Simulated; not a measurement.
# K2InBr5, PBE0: a self-consistent calculation at fixed positions

Program: an electronic-structure code (development build), plane waves with its own PAW datasets. The cell is a known structure type with other elements put in, at an estimated volume. It was generated, and needn't be a real material.

## Input

Lengths are in Å, energies in eV and positions fractional. Keys for the starting density, mixing and convergence are left out.

```yaml
crystal:
  lattice:
    - [7.145253, 0.0, 0.0]
    - [0.0, 7.145253, 0.0]
    - [0.0, 0.0, 4.430895]
  atoms:
    - { symbol: K, position: [0.0, 0.5, 0.5] }
    - { symbol: K, position: [0.5, 0.0, 0.5] }
    - { symbol: In, position: [0.0, 0.0, 0.0] }
    - { symbol: Br, position: [0.0, 0.0, 0.5] }
    - { symbol: Br, position: [0.219, 0.219, 0.0] }
    - { symbol: Br, position: [0.781, 0.219, 0.0] }
    - { symbol: Br, position: [0.781, 0.781, 0.0] }
    - { symbol: Br, position: [0.219, 0.781, 0.0] }
kpoints:
  mp_grid: { grid: [2, 2, 2], shift: [0, 0, 0] }
magnetization:
  spin_polarized: false
scf:
  occupations: { method: cold, width: 0.0961 }
hamiltonian:
  pseudopotentials: { kind: paw }
  xc: pbe0
basis:
  ecutwfc: 420
```

## Result

The hybrid ran on the mesh above. Its free energy and density were then corrected to a 3×3×4 mesh, by adding the change that a PBE run showed between the two meshes.

- Free energy: -22604.6585 eV per cell, -2825.5823 eV per atom (its zero depends on the PAW datasets)
- Valence electrons: 66
- k-points at the start of the run: 6
- Spin: not polarised

Electrons near each atom are the smooth valence density's integral over a sphere (radii in Å: K 1.40, In 1.40, Br 1.40). The spheres may overlap, only waves up to 11 Å⁻¹ are summed, and the values aren't ionic charges.

| Atom | Electrons |
|---|---|
| K 1 | 7.82 |
| K 2 | 7.82 |
| In 3 | 13.12 |
| Br 4 | 6.79 |
| Br 5 | 6.46 |
| Br 6 | 6.46 |
| Br 7 | 6.46 |
| Br 8 | 6.46 |

Long-wave Fourier components of the smooth valence density, as its integral over the cell times exp(-iG·r), in electrons:

| h k l | d, Å | Re | Im |
|---|---|---|---|
| 0 1 0 | 7.145 | 22.2 | 0.00 |
| 1 0 0 | 7.145 | 22.2 | 0.00 |
| 1 1 0 | 5.053 | 2.29 | 0.00 |
| 1 -1 0 | 5.053 | 2.29 | 0.00 |
| 0 0 1 | 4.431 | 11.0 | 0.00 |
| 0 1 1 | 3.766 | 7.91 | 0.00 |
| 0 1 -1 | 3.766 | 7.91 | 0.00 |
| 1 0 1 | 3.766 | 7.91 | 0.00 |
| 1 0 -1 | 3.766 | 7.91 | 0.00 |
| 0 2 0 | 3.573 | 9.75 | 0.00 |
| 2 0 0 | 3.573 | 9.75 | 0.00 |
| 1 1 1 | 3.331 | 16.2 | 0.00 |
| 1 1 -1 | 3.331 | 16.2 | 0.00 |
| 1 -1 1 | 3.331 | 16.2 | 0.00 |

This state isn't known to be the ground state.
